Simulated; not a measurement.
# La2In2Pt4, r2SCAN0: a self-consistent calculation at fixed positions

Program: an electronic-structure code (development build), plane waves with its own PAW datasets. The cell is a known structure type with other elements put in, then strained and with its atoms displaced. It was generated, and needn't be a real material.

## Input

Lengths are in Å, energies in eV and positions fractional. Keys for the starting density, mixing and convergence are left out.

```yaml
crystal:
  lattice:
    - [2.41484, 4.143288, -0.158415]
    - [-2.434234, 4.154484, -0.100568]
    - [-0.116504, -0.30114, 8.917914]
  atoms:
    - { symbol: La, position: [0.338225, 0.314693, 0.258577] }
    - { symbol: La, position: [0.656429, 0.651725, 0.747202] }
    - { symbol: In, position: [0.030957, 0.97327, 0.981672] }
    - { symbol: In, position: [0.988156, 0.984291, 0.518194] }
    - { symbol: Pt, position: [0.315669, 0.332513, 0.574696] }
    - { symbol: Pt, position: [0.663271, 0.683116, 0.067367] }
    - { symbol: Pt, position: [0.293209, 0.335866, 0.910697] }
    - { symbol: Pt, position: [0.649897, 0.655348, 0.408671] }
kpoints:
  mp_grid: { grid: [3, 3, 1], shift: [0, 0, 0] }
magnetization:
  spin_polarized: false
scf:
  occupations: { method: gaussian, width: 0.0152 }
hamiltonian:
  pseudopotentials: { kind: paw }
  xc: r2scan0
basis:
  ecutwfc: 500
```

## Result

The hybrid ran on the mesh above. Its free energy and density were then corrected to a 4×4×2 mesh, by adding the change that an r2SCAN run showed between the two meshes.

- Free energy: -73893.5300 eV per cell, -9236.6913 eV per atom (its zero depends on the PAW datasets)
- Valence electrons: 120
- k-points at the start of the run: 5
- Spin: not polarised

Electrons near each atom are the smooth valence density's integral over a sphere (radii in Å: La 1.40, In 1.40, Pt 1.40). The spheres may overlap, only waves up to 11 Å⁻¹ are summed, and the values aren't ionic charges.

| Atom | Electrons |
|---|---|
| La 1 | 8.18 |
| La 2 | 8.22 |
| In 3 | 11.50 |
| In 4 | 11.48 |
| Pt 5 | 17.07 |
| Pt 6 | 17.03 |
| Pt 7 | 17.05 |
| Pt 8 | 17.03 |

Long-wave Fourier components of the smooth valence density, as its integral over the cell times exp(-iG·r), in electrons:

| h k l | d, Å | Re | Im |
|---|---|---|---|
| 0 0 1 | 8.902 | -0.23 | 3.30 |
| 0 0 2 | 4.451 | 36.0 | 4.18 |
| 0 1 0 | 4.195 | -14.6 | 2.15 |
| 1 0 0 | 4.173 | -12.5 | -4.21 |
| 1 1 0 | 4.142 | -17.2 | -2.61 |
| 1 0 -1 | 3.860 | -11.2 | -5.58 |
| 1 1 -1 | 3.853 | 7.89 | -3.17 |
| 0 1 -1 | 3.811 | -10.6 | 2.58 |
| 0 1 1 | 3.779 | 13.5 | 3.91 |
| 1 0 1 | 3.702 | 15.3 | 3.70 |
| 1 1 1 | 3.666 | -14.7 | -2.33 |
| 1 1 -2 | 3.136 | 3.29 | 0.47 |
| 1 0 -2 | 3.131 | 7.63 | -0.65 |
| 0 1 -2 | 3.070 | 7.13 | 6.17 |

This state isn't known to be the ground state.
